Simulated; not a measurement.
# Ca6As6, r2SCAN: a self-consistent calculation at fixed positions

Program: an electronic-structure code (development build), plane waves with its own PAW datasets. The cell is a slab in vacuum. It was generated, and needn't be a real material.

## Input

Lengths are in Å, energies in eV and positions fractional. Keys for the starting density, mixing and convergence are left out.

```yaml
crystal:
  lattice:
    - [5.823092, 0.0, 0.0]
    - [0.074017, -7.65608, 0.0]
    - [0.0, 0.0, 21.86303046]
  atoms:
    - { symbol: Ca, position: [0.489773, 0.772816, 0.50148821] }
    - { symbol: Ca, position: [0.5105, 0.2672, 0.4061286] }
    - { symbol: Ca, position: [0.472836, 0.231759, 0.60099922] }
    - { symbol: As, position: [0.290872, 0.548829, 0.60638429] }
    - { symbol: As, position: [0.744915, 0.589044, 0.60093464] }
    - { symbol: As, position: [0.188297, 0.578456, 0.40123415] }
    - { symbol: As, position: [0.786877, 0.582583, 0.40491673] }
    - { symbol: As, position: [0.217426, 0.062874, 0.50393041] }
    - { symbol: As, position: [0.828727, 0.086149, 0.50971049] }
    - { symbol: Ca, position: [0.983472, 0.920199, 0.38878416] }
    - { symbol: Ca, position: [0.000765, 0.439759, 0.51171574] }
    - { symbol: Ca, position: [0.013618, 0.896394, 0.61121584] }
kpoints:
  mp_grid: { grid: [3, 3, 1], shift: [0.0, 0.5, 0.0] }
magnetization:
  spin_polarized: false
scf:
  occupations: { method: methfessel_paxton, width: 0.0593 }
  lower_state_search: "off"
hamiltonian:
  pseudopotentials: { kind: paw }
  xc: r2scan
efield:
  axis: 3
  dipole_correction: true
basis:
  ecutwfc: 500
```

## Result

- Free energy: -40125.2648 eV per cell, -3343.7721 eV per atom (its zero depends on the PAW datasets)
- Energy extrapolated to zero smearing: -40125.2657 eV per cell
- Valence electrons: 150
- k-points at the start of the run: 5
- Spin: not polarised

Electrons near each atom are the smooth valence density's integral over a sphere (radii in Å: Ca 1.40, As 1.40). The spheres may overlap, only waves up to 11 Å⁻¹ are summed, and the values aren't ionic charges.

| Atom | Electrons |
|---|---|
| Ca 1 | 8.47 |
| Ca 2 | 8.35 |
| Ca 3 | 8.48 |
| As 4 | 14.08 |
| As 5 | 14.06 |
| As 6 | 14.16 |
| As 7 | 14.19 |
| As 8 | 14.37 |
| As 9 | 14.31 |
| Ca 10 | 8.41 |
| Ca 11 | 8.60 |
| Ca 12 | 8.44 |

Long-wave Fourier components of the smooth valence density, as the integral over the cell of the density times exp(-iG·r), in electrons:

| h k l | d, Å | Re | Im |
|---|---|---|---|
| 0 0 1 | 21.863 | -129 | 3.46 |
| 0 0 2 | 10.931 | 75.2 | -5.10 |
| 0 1 0 | 7.656 | -17.9 | 10.6 |
| 0 0 3 | 7.288 | -14.4 | 4.39 |
| 0 1 1 | 7.226 | 12.3 | -6.85 |
| 0 1 -1 | 7.226 | 10.2 | -6.25 |
| 0 1 2 | 6.271 | 3.54 | -4.10 |
| 0 1 -2 | 6.271 | 7.81 | -2.90 |
| 1 0 0 | 5.823 | 13.4 | -1.48 |
| 1 0 1 | 5.627 | -9.95 | -5.06 |
| 1 0 -1 | 5.627 | -13.6 | 7.27 |
| 0 0 4 | 5.466 | -28.1 | -2.49 |
| 0 1 3 | 5.279 | -22.5 | 17.2 |
| 0 1 -3 | 5.279 | -28.7 | 11.5 |

This state isn't known to be the ground state.
